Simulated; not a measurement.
# CsCrF2Se7, PBE: a self-consistent calculation at fixed positions

Program: an electronic-structure code (development build), plane waves with its own PAW datasets. The cell is a known structure type with other elements put in, then strained and with its atoms displaced. It was generated, and needn't be a real material.

## Input

Lengths are in Å, energies in eV and positions fractional. Keys for the starting density, mixing and convergence are left out.

```yaml
crystal:
  lattice:
    - [4.260794, 4.734826, 0.025351]
    - [4.22046, -4.698546, 0.014182]
    - [0.847779, -0.004071, -7.167614]
  atoms:
    - { symbol: Cs, position: [0.875068, 0.086846, 0.005263] }
    - { symbol: Cr, position: [0.480151, 0.522967, 0.512861] }
    - { symbol: F, position: [0.914343, 0.664703, 0.552648] }
    - { symbol: F, position: [0.356813, 0.083361, 0.401579] }
    - { symbol: Se, position: [0.635584, 0.606621, 0.756236] }
    - { symbol: Se, position: [0.385475, 0.334838, 0.252539] }
    - { symbol: Se, position: [0.846774, 0.537339, 0.339494] }
    - { symbol: Se, position: [0.506478, 0.141452, 0.657363] }
    - { symbol: Se, position: [0.171269, 0.551448, 0.747845] }
    - { symbol: Se, position: [0.44484, 0.827044, 0.278624] }
    - { symbol: Se, position: [0.03121, 0.024721, 0.486608] }
kpoints:
  mp_grid: { grid: [3, 3, 3], shift: [0.0, 0.0, 0.5] }
magnetization:
  spin_polarized: false
scf:
  occupations: { method: fermi_dirac }
  lower_state_search: "off"
hamiltonian:
  pseudopotentials: { kind: paw }
  xc: pbe
basis:
  ecutwfc: 420
```

## Result

- Free energy: -48940.4846 eV per cell, -4449.1350 eV per atom (its zero depends on the PAW datasets)
- Energy extrapolated to zero smearing: -48940.3278 eV per cell
- Valence electrons: 149
- k-points at the start of the run: 14
- Spin: not polarised

Electrons near each atom are the smooth valence density's integral over a sphere (radii in Å: Cs 1.40, Cr 1.40, F 0.96, Se 1.40). The spheres may overlap, only waves up to 11 Å⁻¹ are summed, and the values aren't ionic charges.

| Atom | Electrons |
|---|---|
| Cs 1 | 6.69 |
| Cr 2 | 13.75 |
| F 3 | 6.71 |
| F 4 | 6.80 |
| Se 5 | 14.99 |
| Se 6 | 15.21 |
| Se 7 | 15.04 |
| Se 8 | 14.78 |
| Se 9 | 14.75 |
| Se 10 | 14.92 |
| Se 11 | 14.70 |

Long-wave Fourier components of the smooth valence density, as its integral over the cell times exp(-iG·r), in electrons:

| h k l | d, Å | Re | Im |
|---|---|---|---|
| 0 0 1 | 7.171 | -50.6 | -1.96 |
| 1 0 0 | 6.312 | -25.2 | -5.27 |
| 0 1 0 | 6.257 | -20.6 | 4.49 |
| 1 0 1 | 4.946 | -0.66 | 8.42 |
| 0 1 1 | 4.928 | -2.08 | -13.6 |
| 1 -1 0 | 4.716 | 17.4 | -15.2 |
| 1 0 -1 | 4.554 | 11.8 | -0.09 |
| 0 1 -1 | 4.527 | 7.40 | 8.19 |
| 1 1 0 | 4.213 | -5.68 | -1.24 |
| 1 -1 -1 | 3.945 | -6.69 | 24.5 |
| 1 -1 1 | 3.937 | -17.5 | 19.5 |
| 1 1 1 | 3.826 | -16.8 | 10.2 |
| 0 0 2 | 3.586 | -24.7 | 6.89 |
| 1 1 -1 | 3.466 | 16.8 | -0.40 |

This state isn't known to be the ground state.
